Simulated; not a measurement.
# Sr2Br4O8, r2SCAN: a self-consistent calculation at fixed positions

Program: an electronic-structure code (development build), plane waves with its own PAW datasets. The cell is a known structure type with other elements put in, at an estimated volume. It was generated, and needn't be a real material.

## Input

Lengths are in Å, energies in eV and positions fractional. Keys for the starting density, mixing and convergence are left out.

```yaml
crystal:
  lattice:
    - [6.232578, 0.0, 0.0]
    - [3.116289, -6.645363, 0.0]
    - [0.0, 0.0, -6.231328]
  atoms:
    - { symbol: Sr, position: [0.25, 0.5, 0.75] }
    - { symbol: Sr, position: [0.75, 0.5, 0.25] }
    - { symbol: Br, position: [0.5746, 0.8508, 0.75] }
    - { symbol: Br, position: [0.9254, 0.1492, 0.75] }
    - { symbol: Br, position: [0.4254, 0.1492, 0.25] }
    - { symbol: Br, position: [0.0746, 0.8508, 0.25] }
    - { symbol: O, position: [0.489, 0.7106, 0.8995] }
    - { symbol: O, position: [0.011, 0.2894, 0.8995] }
    - { symbol: O, position: [0.6996, 0.2894, 0.6005] }
    - { symbol: O, position: [0.8004, 0.7106, 0.6005] }
    - { symbol: O, position: [0.511, 0.2894, 0.1005] }
    - { symbol: O, position: [0.989, 0.7106, 0.1005] }
    - { symbol: O, position: [0.3004, 0.7106, 0.3995] }
    - { symbol: O, position: [0.1996, 0.2894, 0.3995] }
kpoints:
  mp_grid: { grid: [3, 3, 3], shift: [0.0, 0.0, 0.5] }
magnetization:
  spin_polarized: false
scf:
  occupations: { method: fermi_dirac }
  lower_state_search: "off"
hamiltonian:
  pseudopotentials: { kind: paw }
  xc: r2scan
basis:
  ecutwfc: 500
```

## Result

- Free energy: -22819.8268 eV per cell, -1629.9876 eV per atom (its zero depends on the PAW datasets)
- Energy extrapolated to zero smearing: -22819.8268 eV per cell
- Valence electrons: 96
- k-points at the start of the run: 8
- Spin: not polarised

Electrons near each atom are the smooth valence density's integral over a sphere (radii in Å: Sr 1.40, Br 1.40, O 0.95). The spheres may overlap, only waves up to 11 Å⁻¹ are summed, and the values aren't ionic charges.

| Atom | Electrons |
|---|---|
| Sr 1 | 7.93 |
| Sr 2 | 7.93 |
| Br 3 | 7.66 |
| Br 4 | 7.66 |
| Br 5 | 7.66 |
| Br 6 | 7.66 |
| O 7 | 5.80 |
| O 8 | 5.80 |
| O 9 | 5.80 |
| O 10 | 5.80 |
| O 11 | 5.80 |
| O 12 | 5.80 |
| O 13 | 5.80 |
| O 14 | 5.80 |

Long-wave Fourier components of the smooth valence density, as its integral over the cell times exp(-iG·r), in electrons:

| h k l | d, Å | Re | Im |
|---|---|---|---|
| 0 1 0 | 6.645 | -14.0 | 0.00 |
| 1 0 1 | 4.183 | -5.67 | 0.00 |
| 1 0 -1 | 4.183 | 5.67 | 0.00 |
| 1 1 1 | 4.183 | 5.67 | 0.00 |
| 1 1 -1 | 4.183 | -5.67 | 0.00 |
| 0 2 0 | 3.323 | -26.4 | 0.00 |
| 1 2 1 | 3.124 | 25.6 | 0.00 |
| 1 2 -1 | 3.124 | -25.6 | 0.00 |
| 1 -1 1 | 3.124 | -25.6 | 0.00 |
| 1 -1 -1 | 3.124 | 25.6 | 0.00 |
| 2 1 0 | 3.116 | 6.75 | 0.00 |
| 0 0 2 | 3.116 | -9.43 | 0.00 |
| 2 0 0 | 2.821 | 0.04 | 0.00 |
| 2 2 0 | 2.821 | 0.04 | 0.00 |

This state isn't known to be the ground state.
